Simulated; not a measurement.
# Ba2Gd2Cu2Se6, revPBE: a self-consistent calculation at fixed positions

Program: an electronic-structure code (development build), plane waves with its own PAW datasets. The cell is strained, with displaced atoms. It was generated, and needn't be a real material.

## Input

Lengths are in Å, energies in eV and positions fractional. Keys for the starting density, mixing and convergence are left out.

```yaml
crystal:
  lattice:
    - [4.09753, -0.003069, 0.000283]
    - [2.05386, -6.798846, -0.000609]
    - [-0.000721, -0.001153, -10.434617]
  atoms:
    - { symbol: Ba, position: [0.741775, 0.509822, 0.742348] }
    - { symbol: Ba, position: [0.260216, 0.48731, 0.257439] }
    - { symbol: Gd, position: [0.011275, 0.017198, 0.00096] }
    - { symbol: Gd, position: [0.032865, 0.992877, 0.482939] }
    - { symbol: Cu, position: [0.508199, 0.082921, 0.761163] }
    - { symbol: Cu, position: [0.579979, 0.93143, 0.228413] }
    - { symbol: Se, position: [0.406098, 0.24989, 0.932313] }
    - { symbol: Se, position: [0.637149, 0.715004, 0.436333] }
    - { symbol: Se, position: [0.580994, 0.735695, 0.058829] }
    - { symbol: Se, position: [0.386796, 0.271224, 0.549751] }
    - { symbol: Se, position: [0.069134, 0.861057, 0.762044] }
    - { symbol: Se, position: [0.947014, 0.139784, 0.227638] }
kpoints:
  mp_grid: { grid: [5, 3, 2], shift: [0.0, 0.5, 0.5] }
magnetization:
  spin_polarized: false
scf:
  occupations: { method: fermi_dirac }
  lower_state_search: "off"
hamiltonian:
  pseudopotentials: { kind: paw }
  xc: revpbe
basis:
  ecutwfc: 420
```

## Result

- Free energy: -76693.0341 eV per cell, -6391.0862 eV per atom (its zero depends on the PAW datasets)
- Energy extrapolated to zero smearing: -76692.2062 eV per cell
- Valence electrons: 190
- k-points at the start of the run: 15
- Spin: not polarised

Electrons near each atom are the smooth valence density's integral over a sphere (radii in Å: Ba 1.40, Gd 1.40, Cu 1.40, Se 1.40). The spheres may overlap, only waves up to 11 Å⁻¹ are summed, and the values aren't ionic charges.

| Atom | Electrons |
|---|---|
| Ba 1 | 7.40 |
| Ba 2 | 7.44 |
| Gd 3 | 16.17 |
| Gd 4 | 15.86 |
| Cu 5 | 18.84 |
| Cu 6 | 18.72 |
| Se 7 | 15.42 |
| Se 8 | 15.16 |
| Se 9 | 15.22 |
| Se 10 | 15.12 |
| Se 11 | 15.21 |
| Se 12 | 15.34 |

Long-wave Fourier components of the smooth valence density, as its integral over the cell times exp(-iG·r), in electrons:

| h k l | d, Å | Re | Im |
|---|---|---|---|
| 0 0 1 | 10.435 | 5.94 | -2.16 |
| 0 1 0 | 6.797 | 60.1 | -2.87 |
| 0 1 1 | 5.696 | 23.4 | -2.78 |
| 0 1 -1 | 5.695 | -4.63 | -0.63 |
| 0 0 2 | 5.217 | -4.50 | 1.87 |
| 0 1 2 | 4.139 | -11.6 | -0.75 |
| 0 1 -2 | 4.138 | -12.6 | 0.47 |
| 1 1 0 | 3.925 | -9.01 | 3.77 |
| 1 0 0 | 3.922 | -21.6 | 4.34 |
| 1 1 -1 | 3.674 | 26.7 | -3.35 |
| 1 1 1 | 3.674 | -23.5 | -0.36 |
| 1 0 -1 | 3.671 | -20.5 | 5.04 |
| 1 0 1 | 3.671 | 14.1 | -2.49 |
| 0 0 3 | 3.478 | -17.7 | -6.40 |

This state isn't known to be the ground state.
